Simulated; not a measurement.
# O2S, r2SCAN: a self-consistent calculation at fixed positions

Program: an electronic-structure code (development build), plane waves with its own PAW datasets. The system is an isolated atom, molecule or cluster in a periodic box.

## Input

Lengths are in Å, energies in eV and positions fractional. Keys for the starting density, mixing and convergence are left out.

```yaml
crystal:
  lattice:
    - [13.768079, 0.0, 0.0]
    - [0.0, 13.053811, 0.0]
    - [0.0, 0.0, 12.893141]
  atoms:
    - { symbol: O, position: [0.56650562, 0.542786022, 0.537088389] }
    - { symbol: S, position: [0.52657962, 0.458575834, 0.492273625] }
    - { symbol: O, position: [0.43349438, 0.457213978, 0.462911611] }
kpoints:
  mp_grid: { grid: [1, 1, 1], shift: [0.0, 0.0, 0.0] }
magnetization:
  spin_polarized: true
scf:
  occupations: { method: fermi_dirac }
hamiltonian:
  pseudopotentials: { kind: paw }
  xc: r2scan
total_charge: 1
basis:
  ecutwfc: 500
```

## Result

- Free energy: -2029.5580 eV per cell, -676.5193 eV per atom (its zero depends on the PAW datasets)
- Energy extrapolated to zero smearing: -2029.5579 eV per cell
- Valence electrons: 17
- k-points at the start of the run: 1
- Spin: collinear
- Total spin moment of the cell: about 1.0 μB

Electrons near each atom are the smooth valence density's integral over a sphere (radii in Å: O 0.95, S 1.32). The spheres may overlap, only waves up to 11 Å⁻¹ are summed, and the values aren't ionic charges. The spin moments are the program's own, from other spheres that don't overlap.

| Atom | Electrons | Spin moment, μB |
|---|---|---|
| O 1 | 5.88 | 0.23 |
| S 2 | 8.56 | 0.06 |
| O 3 | 5.93 | 0.20 |

Long-wave Fourier components of the smooth valence density, as its integral over the cell times exp(-iG·r), in electrons:

| h k l | d, Å | Re | Im |
|---|---|---|---|
| 1 0 0 | 13.768 | -15.5 | 0.80 |
| 0 1 0 | 13.054 | -16.0 | -1.23 |
| 0 0 1 | 12.893 | -16.3 | -0.23 |
| 1 1 0 | 9.473 | 13.6 | 0.43 |
| 1 -1 0 | 9.473 | 15.7 | -1.92 |
| 1 0 1 | 9.411 | 13.8 | -0.54 |
| 1 0 -1 | 9.411 | 15.9 | -0.99 |
| 0 1 1 | 9.173 | 14.5 | 1.39 |
| 0 1 -1 | 9.173 | 16.1 | 0.97 |
| 1 1 1 | 7.634 | -11.3 | -0.62 |
| 1 1 -1 | 7.634 | -14.7 | -0.20 |
| 1 -1 1 | 7.634 | -14.7 | 1.64 |
| 1 -1 -1 | 7.634 | -15.3 | 2.04 |
| 2 0 0 | 6.884 | 11.6 | -1.39 |

This state isn't known to be the ground state.
